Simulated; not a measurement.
# B2Co3Lu, PBE: a self-consistent calculation at fixed positions

Program: an electronic-structure code (development build), plane waves with its own PAW datasets. The cell is a known structure type with other elements put in, at an estimated volume. It was generated, and needn't be a real material.

## Input

Lengths are in Å, energies in eV and positions fractional. Keys for the starting density, mixing and convergence are left out.

```yaml
crystal:
  lattice:
    - [2.497438, 4.325686, 0.0]
    - [-2.497438, 4.325686, 0.0]
    - [0.0, 0.0, 3.133149]
  atoms:
    - { symbol: B, position: [0.3333, 0.3334, 0.0] }
    - { symbol: B, position: [0.6666, 0.6667, 0.0] }
    - { symbol: Co, position: [0.5, 0.5, 0.5] }
    - { symbol: Co, position: [0.5, 0.0, 0.5] }
    - { symbol: Co, position: [0.0, 0.5, 0.5] }
    - { symbol: Lu, position: [0.0, 0.0, 0.0] }
kpoints:
  mp_grid: { grid: [4, 4, 6], shift: [0.0, 0.0, 0.5] }
magnetization:
  spin_polarized: false
scf:
  occupations: { method: fermi_dirac, width: 0.0606 }
  lower_state_search: "off"
hamiltonian:
  pseudopotentials: { kind: paw }
  xc: pbe
basis:
  ecutwfc: 420
```

## Result

- Free energy: -30425.6786 eV per cell, -5070.9464 eV per atom (its zero depends on the PAW datasets)
- Energy extrapolated to zero smearing: -30425.6497 eV per cell
- Valence electrons: 82
- k-points at the start of the run: 21
- Spin: not polarised

Electrons near each atom are the smooth valence density's integral over a sphere (radii in Å: B 1.15, Co 1.39, Lu 1.40). The spheres may overlap, only waves up to 11 Å⁻¹ are summed, and the values aren't ionic charges.

| Atom | Electrons |
|---|---|
| B 1 | 2.86 |
| B 2 | 2.86 |
| Co 3 | 17.23 |
| Co 4 | 17.23 |
| Co 5 | 17.23 |
| Lu 6 | 22.93 |

Long-wave Fourier components of the smooth valence density, as its integral over the cell times exp(-iG·r), in electrons:

| h k l | d, Å | Re | Im |
|---|---|---|---|
| 0 1 0 | 4.326 | 3.78 | 0.00 |
| 1 0 0 | 4.326 | 3.78 | 0.00 |
| 1 1 0 | 4.326 | 3.78 | 0.00 |
| 0 0 1 | 3.133 | -18.2 | 0.00 |
| 0 1 1 | 2.538 | 25.9 | 0.00 |
| 0 1 -1 | 2.538 | 25.9 | 0.00 |
| 1 0 1 | 2.538 | 25.9 | 0.00 |
| 1 0 -1 | 2.538 | 25.9 | 0.00 |
| 1 1 1 | 2.538 | 25.9 | 0.00 |
| 1 1 -1 | 2.538 | 25.9 | 0.00 |
| 1 -1 0 | 2.497 | 5.70 | 0.00 |
| 1 2 0 | 2.497 | 5.70 | 0.00 |
| 2 1 0 | 2.497 | 5.70 | 0.00 |
| 0 2 0 | 2.163 | 43.3 | 0.00 |

This state isn't known to be the ground state.
